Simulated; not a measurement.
# CrP2H, a composed functional: a self-consistent calculation at fixed positions

Program: an electronic-structure code (development build), plane waves with its own PAW datasets. The cell is a known structure type with other elements put in, at an estimated volume. It was generated, and needn't be a real material.

## Input

Lengths are in Å, energies in eV and positions fractional. Keys for the starting density, mixing and convergence are left out.

```yaml
crystal:
  lattice:
    - [3.55402, 0.0, 0.0]
    - [-1.77701, 3.077872, 0.0]
    - [-1.77701, 1.025953, 5.316916]
  atoms:
    - { symbol: Cr, position: [0.0, 0.0, 0.0] }
    - { symbol: P, position: [0.6075, 0.3925, 0.8225] }
    - { symbol: P, position: [0.4246, 0.5754, 0.2738] }
    - { symbol: H, position: [0.4903, 0.5097, 0.4709] }
kpoints:
  mp_grid: { grid: [4, 4, 2], shift: [0, 0, 0] }
magnetization:
  spin_polarized: false
scf:
  occupations: { method: fermi_dirac }
hamiltonian:
  pseudopotentials: { kind: paw }
  xc:
    exchange: pbe
    correlation: pbe
    exx: { coeff: 0.115, omega: 0.217 }
basis:
  ecutwfc: 420
```

## Result

The hybrid ran on the mesh above. Its free energy and density were then corrected to a 6×6×4 mesh, by adding the change that a PBE run showed between the two meshes.

- Free energy: -4900.0511 eV per cell, -1225.0128 eV per atom (its zero depends on the PAW datasets)
- Valence electrons: 25
- k-points at the start of the run: 14
- Spin: not polarised

Electrons near each atom are the smooth valence density's integral over a sphere (radii in Å: Cr 1.40, P 1.39, H 0.66). The spheres may overlap, only waves up to 11 Å⁻¹ are summed, and the values aren't ionic charges.

| Atom | Electrons |
|---|---|
| Cr 1 | 13.77 |
| P 2 | 4.75 |
| P 3 | 4.98 |
| H 4 | 1.12 |

Long-wave Fourier components of the smooth valence density, as its integral over the cell times exp(-iG·r), in electrons:

| h k l | d, Å | Re | Im |
|---|---|---|---|
| 0 0 1 | 5.317 | 12.3 | -0.50 |
| 1 0 0 | 3.022 | 5.81 | 0.26 |
| 1 -1 -1 | 3.022 | 5.81 | -0.26 |
| 0 1 0 | 3.022 | 5.81 | -0.26 |
| 1 0 -1 | 2.872 | 11.0 | 0.19 |
| 0 1 1 | 2.872 | 11.0 | -0.19 |
| 1 -1 0 | 2.872 | 11.0 | -0.19 |
| 0 0 2 | 2.659 | 7.01 | 1.71 |
| 1 0 1 | 2.437 | 7.32 | 0.73 |
| 0 1 -1 | 2.437 | 7.32 | -0.73 |
| 1 -1 -2 | 2.437 | 7.32 | -0.73 |
| 0 1 2 | 2.215 | 7.79 | -0.84 |
| 1 0 -2 | 2.215 | 7.79 | 0.84 |
| 1 -1 1 | 2.215 | 7.78 | -0.84 |

This state isn't known to be the ground state.
